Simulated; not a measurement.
# Cd, PBE: a self-consistent calculation at fixed positions

Program: an electronic-structure code (development build), plane waves with its own PAW datasets. The system is an isolated atom, molecule or cluster in a periodic box.

## Input

Lengths are in Å, energies in eV and positions fractional. Keys for the starting density, mixing and convergence are left out.

```yaml
crystal:
  lattice:
    - [5.597669, 0.0, 0.0]
    - [0.0, 6.142443, 0.0]
    - [0.0, 0.0, 8.890994]
  atoms:
    - { symbol: Cd, position: [0.259532, 0.131143, 0.767985] }
kpoints:
  mp_grid: { grid: [1, 1, 1], shift: [0.0, 0.0, 0.0] }
magnetization:
  spin_polarized: false
scf:
  occupations: { method: fermi_dirac }
  lower_state_search: "off"
hamiltonian:
  pseudopotentials: { kind: paw }
  xc: pbe
basis:
  ecutwfc: 420
```

## Result

- Free energy: -8254.0590 eV per cell, -8254.0590 eV per atom (its zero depends on the PAW datasets)
- Energy extrapolated to zero smearing: -8254.0590 eV per cell
- Valence electrons: 20
- k-points at the start of the run: 1
- Spin: not polarised

Electrons near each atom are the smooth valence density's integral over a sphere (radii in Å: Cd 1.40). The spheres may overlap, only waves up to 11 Å⁻¹ are summed, and the values aren't ionic charges.

| Atom | Electrons |
|---|---|
| Cd 1 | 18.56 |

Long-wave Fourier components of the smooth valence density, as its integral over the cell times exp(-iG·r), in electrons:

| h k l | d, Å | Re | Im |
|---|---|---|---|
| 0 0 1 | 8.891 | 2.14 | 18.8 |
| 0 1 0 | 6.142 | 12.2 | -13.1 |
| 1 0 0 | 5.598 | -1.05 | -17.5 |
| 0 1 1 | 5.054 | 13.8 | 10.1 |
| 0 1 -1 | 5.054 | -11.1 | -12.9 |
| 1 0 1 | 4.737 | 16.5 | -2.87 |
| 1 0 -1 | 4.737 | -16.7 | -0.89 |
| 0 0 2 | 4.446 | -16.0 | 3.68 |
| 1 1 0 | 4.137 | -12.3 | -10.1 |
| 1 -1 0 | 4.137 | 11.0 | -11.5 |
| 1 1 1 | 3.751 | 8.29 | -12.8 |
| 1 1 -1 | 3.751 | -11.0 | 10.6 |
| 1 -1 1 | 3.751 | 12.1 | 9.25 |
| 1 -1 -1 | 3.751 | -9.76 | -11.7 |

This state isn't known to be the ground state.
